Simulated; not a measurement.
# F6AuZn, BLYP: a self-consistent calculation at fixed positions

Program: an electronic-structure code (development build), plane waves with its own PAW datasets. The cell is a known structure type with other elements put in, at an estimated volume, with no exact symmetry. It was generated, and needn't be a real material.

## Input

Lengths are in Å, energies in eV and positions fractional. Keys for the starting density, mixing and convergence are left out.

```yaml
crystal:
  lattice:
    - [2.45445329, 4.44522682, 0.01143775]
    - [-2.41695969, 4.42358025, 0.04954327]
    - [-0.04762632, -2.92381184, 4.55779287]
  atoms:
    - { symbol: F, position: [0.276891, 0.587062, 0.757398] }
    - { symbol: F, position: [0.902383, 0.232597, 0.763606] }
    - { symbol: F, position: [0.580869, 0.879585, 0.746626] }
    - { symbol: F, position: [0.723685, 0.435547, 0.252672] }
    - { symbol: F, position: [0.105691, 0.761616, 0.220125] }
    - { symbol: F, position: [0.427445, 0.056775, 0.200413] }
    - { symbol: Au, position: [0.978019, 0.055433, 0.050387] }
    - { symbol: Zn, position: [0.52655, 0.495926, 0.545582] }
kpoints:
  mp_grid: { grid: [5, 5, 4], shift: [0.0, 0.5, 0.0] }
magnetization:
  spin_polarized: false
scf:
  occupations: { method: gaussian, width: 0.0144 }
  lower_state_search: "off"
hamiltonian:
  pseudopotentials: { kind: paw }
  xc: blyp
basis:
  ecutwfc: 420
```

## Result

- Free energy: -21361.4780 eV per cell, -2670.1848 eV per atom (its zero depends on the PAW datasets)
- Energy extrapolated to zero smearing: -21361.4774 eV per cell
- Valence electrons: 73
- k-points at the start of the run: 51
- Spin: not polarised

Electrons near each atom are the smooth valence density's integral over a sphere (radii in Å: F 0.96, Au 1.40, Zn 1.40). The spheres may overlap, only waves up to 11 Å⁻¹ are summed, and the values aren't ionic charges.

| Atom | Electrons |
|---|---|
| F 1 | 6.68 |
| F 2 | 6.77 |
| F 3 | 6.69 |
| F 4 | 6.78 |
| F 5 | 6.81 |
| F 6 | 6.65 |
| Au 7 | 18.60 |
| Zn 8 | 12.12 |

Long-wave Fourier components of the smooth valence density, as its integral over the cell times exp(-iG·r), in electrons:

| h k l | d, Å | Re | Im |
|---|---|---|---|
| 0 0 1 | 4.577 | 8.30 | -1.28 |
| 1 1 -1 | 4.202 | 4.00 | 0.12 |
| 0 1 0 | 4.087 | 4.17 | -2.09 |
| 1 0 0 | 4.083 | 1.33 | 3.48 |
| 1 1 0 | 3.749 | 25.3 | -6.69 |
| 1 0 -1 | 3.647 | 21.1 | 5.12 |
| 0 1 -1 | 3.583 | 23.0 | 2.80 |
| 0 1 1 | 2.698 | 17.3 | -8.76 |
| 1 1 -2 | 2.696 | 11.6 | 7.12 |
| 1 0 1 | 2.670 | 16.3 | -6.58 |
| 2 1 -1 | 2.537 | 6.90 | 2.58 |
| 1 2 -1 | 2.517 | -2.11 | -1.64 |
| 1 -1 0 | 2.435 | 3.09 | 4.05 |
| 1 1 1 | 2.350 | 0.77 | -0.57 |

This state isn't known to be the ground state.
